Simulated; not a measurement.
# Cl6Rb2Se, PBE: a self-consistent calculation at fixed positions

Program: an electronic-structure code (development build), plane waves with its own PAW datasets. The cell is a crystal's, with a point defect. It was generated, and needn't be a real material.

## Input

Lengths are in Å, energies in eV and positions fractional. Keys for the starting density, mixing and convergence are left out.

```yaml
crystal:
  lattice:
    - [0.050094, 5.1487, 4.737336]
    - [5.043307, 0.024228, 4.763202]
    - [5.095607, 5.226866, -0.028072]
  atoms:
    - { symbol: Cl, position: [0.977511, 0.017679, 0.028694] }
    - { symbol: Rb, position: [0.250336, 0.232619, 0.269862] }
    - { symbol: Rb, position: [0.724321, 0.741309, 0.795618] }
    - { symbol: Cl, position: [0.763472, 0.241358, 0.252398] }
    - { symbol: Cl, position: [0.228513, 0.746007, 0.234134] }
    - { symbol: Se, position: [0.258014, 0.777172, 0.738939] }
    - { symbol: Cl, position: [0.774479, 0.224412, 0.752594] }
    - { symbol: Cl, position: [0.255288, 0.227114, 0.783003] }
    - { symbol: Cl, position: [0.803579, 0.728087, 0.264819] }
kpoints:
  mp_grid: { grid: [3, 3, 3], shift: [0.5, 0.5, 0.0] }
magnetization:
  spin_polarized: false
scf:
  occupations: { method: fermi_dirac }
  lower_state_search: "off"
hamiltonian:
  pseudopotentials: { kind: paw }
  xc: pbe
basis:
  ecutwfc: 420
```

## Result

- Free energy: -18483.9983 eV per cell, -2053.7776 eV per atom (its zero depends on the PAW datasets)
- Energy extrapolated to zero smearing: -18483.8852 eV per cell
- Valence electrons: 76
- k-points at the start of the run: 14
- Spin: not polarised

Electrons near each atom are the smooth valence density's integral over a sphere (radii in Å: Cl 1.28, Rb 1.40, Se 1.40). The spheres may overlap, only waves up to 11 Å⁻¹ are summed, and the values aren't ionic charges.

| Atom | Electrons |
|---|---|
| Cl 1 | 6.16 |
| Rb 2 | 7.46 |
| Rb 3 | 7.45 |
| Cl 4 | 6.17 |
| Cl 5 | 6.14 |
| Se 6 | 14.67 |
| Cl 7 | 6.10 |
| Cl 8 | 6.11 |
| Cl 9 | 6.14 |

Long-wave Fourier components of the smooth valence density, as the integral over the cell of the density times exp(-iG·r), in electrons:

| h k l | d, Å | Re | Im |
|---|---|---|---|
| 0 0 1 | 5.816 | 6.87 | 7.10 |
| 1 1 1 | 5.771 | 9.68 | 7.37 |
| 0 1 0 | 5.740 | 9.45 | 7.66 |
| 1 0 0 | 5.700 | 7.52 | -8.05 |
| 1 0 1 | 5.175 | 10.9 | -2.81 |
| 0 1 1 | 5.044 | -5.21 | 2.69 |
| 1 1 0 | 4.764 | 11.2 | -3.64 |
| 1 1 2 | 3.648 | -3.09 | -6.92 |
| 1 -1 0 | 3.576 | -2.71 | -1.70 |
| 0 1 -1 | 3.524 | 12.6 | -2.29 |
| 2 1 1 | 3.486 | 13.8 | -0.50 |
| 1 0 -1 | 3.464 | -2.79 | 5.47 |
| 1 2 1 | 3.463 | -2.00 | 5.34 |
| 1 0 2 | 3.115 | -0.81 | 6.78 |

This state isn't known to be the ground state.
